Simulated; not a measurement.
# GdCuGa3, PBE: a self-consistent calculation at fixed positions

Program: an electronic-structure code (development build), plane waves with its own PAW datasets. The cell is disordered. It was generated, and needn't be a real material.

## Input

Lengths are in Å, energies in eV and positions fractional. Keys for the starting density, mixing and convergence are left out.

```yaml
crystal:
  lattice:
    - [4.183845, -0.922142, -0.038473]
    - [-0.595736, 4.36659, -0.137937]
    - [-0.023691, 0.056642, 5.484895]
  atoms:
    - { symbol: Gd, position: [0.767037, 0.765776, 0.438374] }
    - { symbol: Cu, position: [0.279877, 0.258256, 0.118443] }
    - { symbol: Ga, position: [0.943642, 0.593697, 0.971386] }
    - { symbol: Ga, position: [0.150005, 0.385412, 0.630514] }
    - { symbol: Ga, position: [0.674249, 0.000194, 0.947455] }
kpoints:
  mp_grid: { grid: [5, 4, 4], shift: [0.0, 0.0, 0.5] }
magnetization:
  spin_polarized: false
scf:
  occupations: { method: fermi_dirac }
  lower_state_search: "off"
hamiltonian:
  pseudopotentials: { kind: paw }
  xc: pbe
basis:
  ecutwfc: 420
```

## Result

- Free energy: -27299.4300 eV per cell, -5459.8860 eV per atom (its zero depends on the PAW datasets)
- Energy extrapolated to zero smearing: -27299.0010 eV per cell
- Valence electrons: 76
- k-points at the start of the run: 40
- Spin: not polarised

Electrons near each atom are the smooth valence density's integral over a sphere (radii in Å: Gd 1.40, Cu 1.40, Ga 1.40). The spheres may overlap, only waves up to 11 Å⁻¹ are summed, and the values aren't ionic charges.

| Atom | Electrons |
|---|---|
| Gd 1 | 15.92 |
| Cu 2 | 18.49 |
| Ga 3 | 12.31 |
| Ga 4 | 12.13 |
| Ga 5 | 12.22 |

Long-wave Fourier components of the smooth valence density, as its integral over the cell times exp(-iG·r), in electrons:

| h k l | d, Å | Re | Im |
|---|---|---|---|
| 0 0 1 | 5.482 | 13.3 | -3.25 |
| 0 1 0 | 4.137 | -5.68 | -4.37 |
| 1 0 0 | 4.021 | 9.48 | 1.35 |
| 1 -1 0 | 3.563 | 18.0 | 8.41 |
| 0 1 -1 | 3.347 | 6.87 | -8.70 |
| 1 0 -1 | 3.280 | 1.18 | -10.5 |
| 0 1 1 | 3.260 | 2.12 | -15.4 |
| 1 0 1 | 3.206 | -5.87 | 0.96 |
| 1 -1 1 | 2.991 | -18.2 | -22.6 |
| 1 -1 -1 | 2.984 | 0.38 | 8.29 |
| 0 0 2 | 2.741 | 22.3 | -7.51 |
| 1 1 0 | 2.486 | -40.9 | 15.8 |
| 0 1 -2 | 2.315 | 25.7 | -0.40 |
| 1 1 -1 | 2.291 | -6.13 | 4.38 |

This state isn't known to be the ground state.
